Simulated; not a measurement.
# Os4Sb4S4, PBEsol: a self-consistent calculation at fixed positions

Program: an electronic-structure code (development build), plane waves with its own PAW datasets. The cell is a known structure type with other elements put in, then strained and with its atoms displaced. It was generated, and needn't be a real material.

## Input

Lengths are in Å, energies in eV and positions fractional. Keys for the starting density, mixing and convergence are left out.

```yaml
crystal:
  lattice:
    - [5.974524, 0.028691, -0.034324]
    - [0.028691, 5.886341, -0.017103]
    - [-0.034324, -0.017103, 5.911733]
  atoms:
    - { symbol: Os, position: [0.972513, 0.978583, 0.973739] }
    - { symbol: Os, position: [0.522575, 0.027867, 0.476586] }
    - { symbol: Os, position: [0.47664, 0.523551, 0.028758] }
    - { symbol: Os, position: [0.022384, 0.472982, 0.51821] }
    - { symbol: Sb, position: [0.377163, 0.127334, 0.879567] }
    - { symbol: Sb, position: [0.129216, 0.879279, 0.385095] }
    - { symbol: Sb, position: [0.874245, 0.372389, 0.118183] }
    - { symbol: Sb, position: [0.631696, 0.63599, 0.615665] }
    - { symbol: S, position: [0.382867, 0.391768, 0.389275] }
    - { symbol: S, position: [0.103921, 0.609499, 0.889038] }
    - { symbol: S, position: [0.897307, 0.104273, 0.603703] }
    - { symbol: S, position: [0.60721, 0.89205, 0.109183] }
kpoints:
  mp_grid: { grid: [3, 3, 3], shift: [0.5, 0.5, 0.5] }
magnetization:
  spin_polarized: false
scf:
  occupations: { method: fermi_dirac, width: 0.0679 }
  lower_state_search: "off"
hamiltonian:
  pseudopotentials: { kind: paw }
  xc: pbesol
basis:
  ecutwfc: 420
```

## Result

- Free energy: -74175.8207 eV per cell, -6181.3184 eV per atom (its zero depends on the PAW datasets)
- Energy extrapolated to zero smearing: -74175.7402 eV per cell
- Valence electrons: 148
- k-points at the start of the run: 14
- Spin: not polarised

Electrons near each atom are the smooth valence density's integral over a sphere (radii in Å: Os 1.40, Sb 1.40, S 1.32). The spheres may overlap, only waves up to 11 Å⁻¹ are summed, and the values aren't ionic charges.

| Atom | Electrons |
|---|---|
| Os 1 | 15.20 |
| Os 2 | 15.25 |
| Os 3 | 15.18 |
| Os 4 | 15.24 |
| Sb 5 | 13.43 |
| Sb 6 | 13.46 |
| Sb 7 | 13.46 |
| Sb 8 | 13.38 |
| S 9 | 5.74 |
| S 10 | 5.69 |
| S 11 | 5.78 |
| S 12 | 5.73 |

Long-wave Fourier components of the smooth valence density, as the integral over the cell of the density times exp(-iG·r), in electrons:

| h k l | d, Å | Re | Im |
|---|---|---|---|
| 1 0 0 | 5.974 | 0.27 | 0.41 |
| 0 0 1 | 5.911 | -0.70 | -0.61 |
| 0 1 0 | 5.886 | 1.01 | -0.66 |
| 1 0 -1 | 4.226 | -0.10 | 6.83 |
| 1 1 0 | 4.213 | -1.26 | -8.05 |
| 0 1 -1 | 4.183 | -0.02 | -10.2 |
| 1 0 1 | 4.178 | -0.80 | -5.57 |
| 1 -1 0 | 4.173 | 0.23 | -7.16 |
| 0 1 1 | 4.159 | -1.26 | -7.62 |
| 1 1 -1 | 3.451 | 21.3 | 11.7 |
| 1 -1 -1 | 3.415 | 18.9 | -9.91 |
| 1 1 1 | 3.411 | 19.8 | -10.0 |
| 1 -1 1 | 3.403 | 19.8 | 10.7 |
| 2 0 0 | 2.987 | 35.9 | 0.74 |

This state isn't known to be the ground state.
